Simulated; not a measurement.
# Pt2Sn4, r2SCAN: a self-consistent calculation at fixed positions

Program: an electronic-structure code (development build), plane waves with its own PAW datasets. The cell is a known structure type with other elements put in, at an estimated volume, with no exact symmetry. It was generated, and needn't be a real material.

## Input

Lengths are in Å, energies in eV and positions fractional. Keys for the starting density, mixing and convergence are left out.

```yaml
crystal:
  lattice:
    - [-6.50861728, 3.21675547, 3.21839122]
    - [3.27768268, 0.03339374, 3.23174556]
    - [3.28951374, 3.26560399, 0.02156268]
  atoms:
    - { symbol: Pt, position: [0.990592, 0.026526, 0.016448] }
    - { symbol: Pt, position: [0.496338, 0.50045, 0.496563] }
    - { symbol: Sn, position: [0.117377, 0.396543, 0.352894] }
    - { symbol: Sn, position: [0.618255, 0.891517, 0.866649] }
    - { symbol: Sn, position: [0.366764, 0.166422, 0.082427] }
    - { symbol: Sn, position: [0.873336, 0.624472, 0.642644] }
kpoints:
  mp_grid: { grid: [3, 5, 5], shift: [0.0, 0.5, 0.0] }
magnetization:
  spin_polarized: false
scf:
  occupations: { method: fermi_dirac }
  lower_state_search: "off"
hamiltonian:
  pseudopotentials: { kind: paw }
  xc: r2scan
basis:
  ecutwfc: 500
```

## Result

- Free energy: -49230.5785 eV per cell, -8205.0964 eV per atom (its zero depends on the PAW datasets)
- Energy extrapolated to zero smearing: -49230.5452 eV per cell
- Valence electrons: 92
- k-points at the start of the run: 38
- Spin: not polarised

Electrons near each atom are the smooth valence density's integral over a sphere (radii in Å: Pt 1.40, Sn 1.40). The spheres may overlap, only waves up to 11 Å⁻¹ are summed, and the values aren't ionic charges.

| Atom | Electrons |
|---|---|
| Pt 1 | 17.15 |
| Pt 2 | 17.11 |
| Sn 3 | 12.26 |
| Sn 4 | 12.25 |
| Sn 5 | 12.24 |
| Sn 6 | 12.26 |

Long-wave Fourier components of the smooth valence density, as its integral over the cell times exp(-iG·r), in electrons:

| h k l | d, Å | Re | Im |
|---|---|---|---|
| 1 0 0 | 7.470 | 0.39 | 0.29 |
| 1 -1 -1 | 3.957 | -1.55 | 4.05 |
| 0 0 1 | 3.917 | 2.97 | 0.60 |
| 0 1 0 | 3.887 | -2.40 | -3.50 |
| 0 1 1 | 3.780 | 25.1 | -3.21 |
| 1 0 -1 | 3.746 | 25.9 | 2.39 |
| 2 0 0 | 3.735 | 26.3 | 2.15 |
| 1 -1 0 | 3.729 | 25.4 | 3.43 |
| 2 -1 -1 | 3.269 | -12.1 | 0.81 |
| 1 0 1 | 3.245 | -10.7 | -4.27 |
| 1 1 0 | 3.223 | -11.2 | 1.94 |
| 1 1 1 | 2.989 | -1.49 | -3.31 |
| 2 0 -1 | 2.973 | 1.89 | 3.32 |
| 2 -1 0 | 2.968 | -2.27 | 0.44 |

This state isn't known to be the ground state.
